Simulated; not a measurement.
# Ba2Au2Sb2, r2SCAN0: a self-consistent calculation at fixed positions

Program: an electronic-structure code (development build), plane waves with its own PAW datasets. The cell is strained, with displaced atoms. It was generated, and needn't be a real material.

## Input

Lengths are in Å, energies in eV and positions fractional. Keys for the starting density, mixing and convergence are left out.

```yaml
crystal:
  lattice:
    - [2.398406, 4.05283, -0.015955]
    - [-2.364581, 4.033301, 0.012272]
    - [-0.055356, -0.004171, 9.231306]
  atoms:
    - { symbol: Ba, position: [0.985102, 0.927707, 0.983712] }
    - { symbol: Ba, position: [0.999533, 0.016527, 0.464106] }
    - { symbol: Au, position: [0.335461, 0.3831, 0.232084] }
    - { symbol: Au, position: [0.60469, 0.679339, 0.743515] }
    - { symbol: Sb, position: [0.401487, 0.271467, 0.748127] }
    - { symbol: Sb, position: [0.713207, 0.77911, 0.262453] }
kpoints:
  mp_grid: { grid: [3, 3, 1], shift: [0, 0, 0] }
magnetization:
  spin_polarized: false
scf:
  occupations: { method: fermi_dirac, width: 0.1472 }
hamiltonian:
  pseudopotentials: { kind: paw }
  xc: r2scan0
basis:
  ecutwfc: 500
```

## Result

The hybrid ran on the mesh above. Its free energy and density were then corrected to a 5×5×2 mesh, by adding the change that an r2SCAN run showed between the two meshes.

- Free energy: -51252.5426 eV per cell, -8542.0904 eV per atom (its zero depends on the PAW datasets)
- Valence electrons: 88
- k-points at the start of the run: 5
- Spin: not polarised

Electrons near each atom are the smooth valence density's integral over a sphere (radii in Å: Ba 1.40, Au 1.40, Sb 1.40). The spheres may overlap, only waves up to 11 Å⁻¹ are summed, and the values aren't ionic charges.

| Atom | Electrons |
|---|---|
| Ba 1 | 7.40 |
| Ba 2 | 7.42 |
| Au 3 | 18.02 |
| Au 4 | 18.07 |
| Sb 5 | 13.41 |
| Sb 6 | 13.47 |

Long-wave Fourier components of the smooth valence density, as the integral over the cell of the density times exp(-iG·r), in electrons:

| h k l | d, Å | Re | Im |
|---|---|---|---|
| 0 0 1 | 9.231 | 0.19 | -0.87 |
| 0 0 2 | 4.615 | -42.4 | 0.73 |
| 1 0 0 | 4.119 | -19.9 | 1.29 |
| 0 1 0 | 4.089 | -6.44 | 5.13 |
| 1 1 0 | 4.043 | -12.4 | 11.5 |
| 1 0 -1 | 3.776 | 3.95 | 8.66 |
| 0 1 1 | 3.752 | -2.63 | 0.64 |
| 1 0 1 | 3.746 | -3.95 | -12.6 |
| 0 1 -1 | 3.725 | -0.20 | 0.01 |
| 1 1 -1 | 3.704 | -16.5 | 0.28 |
| 1 1 1 | 3.702 | 16.8 | 9.55 |
| 1 0 -2 | 3.090 | 35.0 | -4.66 |
| 0 0 3 | 3.077 | 0.46 | -1.96 |
| 0 1 2 | 3.076 | 17.1 | 3.29 |

This state isn't known to be the ground state.
